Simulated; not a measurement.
# TeSeCu3S3, PBE with spin-orbit coupling: a self-consistent calculation at fixed positions

Program: an electronic-structure code (development build), plane waves with its own PAW datasets. The cell is a known structure type with other elements put in, at an estimated volume. It was generated, and needn't be a real material.

## Input

Lengths are in Å, energies in eV and positions fractional. Keys for the starting density, mixing and convergence are left out.

```yaml
crystal:
  lattice:
    - [3.71986593, 2.14766584, 3.50460551]
    - [-3.71986593, 2.14766584, 3.50460551]
    - [0.0, -4.29533168, 3.50460551]
  atoms:
    - { symbol: Te, position: [0.25, 0.25, 0.25] }
    - { symbol: Se, position: [0.5691, 0.5691, 0.5691] }
    - { symbol: Cu, position: [0.7684, 0.1991, 0.7684], spin: 1, spin_axis: [0.0, -0.77482, 0.63218] }
    - { symbol: Cu, position: [0.7684, 0.7684, 0.1991], spin: 1, spin_axis: [0.0, -0.77482, 0.63218] }
    - { symbol: Cu, position: [0.1991, 0.7684, 0.7684], spin: 1, spin_axis: [0.0, -0.77482, 0.63218] }
    - { symbol: S, position: [0.9734, 0.4641, 0.9734] }
    - { symbol: S, position: [0.9734, 0.9734, 0.4641] }
    - { symbol: S, position: [0.4641, 0.9734, 0.9734] }
kpoints:
  mp_grid: { grid: [4, 4, 4], shift: [0.5, 0.5, 0.5] }
magnetization:
  noncollinear: true
  spin_orbit: true
scf:
  occupations: { method: gaussian, width: 0.0469 }
hamiltonian:
  pseudopotentials: { kind: paw_fr }
  xc: pbe
basis:
  ecutwfc: 420
```

## Result

- Free energy: -35035.0949 eV per cell, -4379.3869 eV per atom (its zero depends on the PAW datasets)
- Energy extrapolated to zero smearing: -35035.0900 eV per cell
- Valence electrons: 107
- k-points at the start of the run: 32
- Spin: spinor wavefunctions
- Total spin moment of the cell: about (0.0, -0.1, 0.2) μB

Electrons near each atom are the smooth valence density's integral over a sphere (radii in Å: Te 1.40, Se 1.40, Cu 1.40, S 1.32). The spheres may overlap, only waves up to 11 Å⁻¹ are summed, and the values aren't ionic charges. The spin moments are the program's own, under a smooth weight round each atom that overlaps its neighbours', so an atom can show some of a neighbour's spin and they needn't add up to the total.

| Atom | Electrons | Spin moment (x, y, z), μB |
|---|---|---|
| Te 1 | 14.09 | 0.00, 0.00, 0.00 |
| Se 2 | 14.97 | 0.00, -0.03, 0.04 |
| Cu 3 | 18.58 | 0.00, -0.02, 0.03 |
| Cu 4 | 18.58 | 0.00, -0.02, 0.03 |
| Cu 5 | 18.58 | 0.00, -0.02, 0.03 |
| S 6 | 5.39 | 0.00, -0.01, 0.01 |
| S 7 | 5.39 | 0.00, -0.01, 0.01 |
| S 8 | 5.39 | 0.00, -0.01, 0.01 |

Long-wave Fourier components of the smooth valence density, as its integral over the cell times exp(-iG·r), in electrons:

| h k l | d, Å | Re | Im |
|---|---|---|---|
| 0 0 1 | 5.494 | 1.29 | 11.3 |
| 0 1 0 | 5.494 | 1.29 | 11.3 |
| 1 0 0 | 5.494 | 1.29 | 11.3 |
| 1 1 0 | 4.073 | 9.39 | -1.12 |
| 0 1 1 | 4.073 | 9.39 | -1.12 |
| 1 0 1 | 4.073 | 9.39 | -1.12 |
| 0 1 -1 | 3.720 | 6.80 | 0.00 |
| 1 0 -1 | 3.720 | 6.80 | 0.00 |
| 1 -1 0 | 3.720 | 6.80 | 0.00 |
| 1 1 1 | 3.505 | -15.6 | 62.9 |
| 1 1 -1 | 3.080 | -16.5 | -46.8 |
| 1 -1 1 | 3.080 | -16.5 | -46.8 |
| 1 -1 -1 | 3.080 | -16.5 | 46.8 |
| 0 0 2 | 2.747 | -34.3 | -7.37 |

This state isn't known to be the ground state.
